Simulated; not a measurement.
# V2N2, r2SCAN: a self-consistent calculation at fixed positions

Program: an electronic-structure code (development build), plane waves with its own PAW datasets. The cell is a known structure type with other elements put in, at an estimated volume. It was generated, and needn't be a real material.

## Input

Lengths are in Å, energies in eV and positions fractional. Keys for the starting density, mixing and convergence are left out.

```yaml
crystal:
  lattice:
    - [4.18897719, 2.09448859, 2.09448859]
    - [2.09448859, 4.18897719, 2.09448859]
    - [2.09448859, 2.09448859, 4.18897719]
  symmetry: { detect: false, time_reversal: true }
  atoms:
    - { symbol: V, position: [0.0, 0.0, 0.0], spin: 2.0 }
    - { symbol: V, position: [0.5, 0.5, 0.5], spin: 2.0 }
    - { symbol: "N", position: [0.25, 0.25, 0.25] }
    - { symbol: "N", position: [0.75, 0.75, 0.75] }
kpoints:
  mp_grid: { grid: [7, 7, 7], shift: [0.0, 0.0, 0.0] }
magnetization:
  spin_polarized: true
scf:
  occupations: { method: fermi_dirac }
hamiltonian:
  pseudopotentials: { kind: paw }
  xc: r2scan
basis:
  ecutwfc: 500
```

## Result

- Free energy: -6608.6759 eV per cell, -1652.1690 eV per atom (its zero depends on the PAW datasets)
- Energy extrapolated to zero smearing: -6608.6224 eV per cell
- Valence electrons: 36
- k-points at the start of the run: 172
- Spin: collinear
- Total spin moment of the cell: about 0.0 μB

Electrons near each atom are the smooth valence density's integral over a sphere (radii in Å: V 1.40, N 1.02). The spheres may overlap, only waves up to 11 Å⁻¹ are summed, and the values aren't ionic charges. The spin moments are the program's own, from other spheres that don't overlap.

| Atom | Electrons | Spin moment, μB |
|---|---|---|
| V 1 | 12.81 | 1.27 |
| V 2 | 12.81 | -1.27 |
| N 3 | 5.08 | 0.00 |
| N 4 | 5.08 | 0.00 |

Long-wave Fourier components of the smooth valence density, as its integral over the cell times exp(-iG·r), in electrons:

| h k l | d, Å | Re | Im |
|---|---|---|---|
| 1 1 0 | 2.418 | 8.36 | 0.00 |
| 0 1 1 | 2.418 | 8.36 | 0.00 |
| 1 0 1 | 2.418 | 8.36 | 0.00 |
| 2 2 2 | 2.418 | 8.40 | 0.00 |
| 2 1 1 | 2.095 | 16.6 | 0.00 |
| 1 1 2 | 2.095 | 16.6 | 0.00 |
| 1 2 1 | 2.095 | 16.6 | 0.00 |
| 0 1 -1 | 1.481 | 9.23 | 0.00 |
| 1 0 -1 | 1.481 | 9.23 | 0.00 |
| 1 -1 0 | 1.481 | 9.23 | 0.00 |
| 3 3 2 | 1.481 | 9.33 | 0.00 |
| 2 3 3 | 1.481 | 9.33 | 0.00 |
| 3 2 3 | 1.481 | 9.33 | 0.00 |
| 2 0 0 | 1.263 | 4.02 | 0.00 |

This state isn't known to be the ground state.
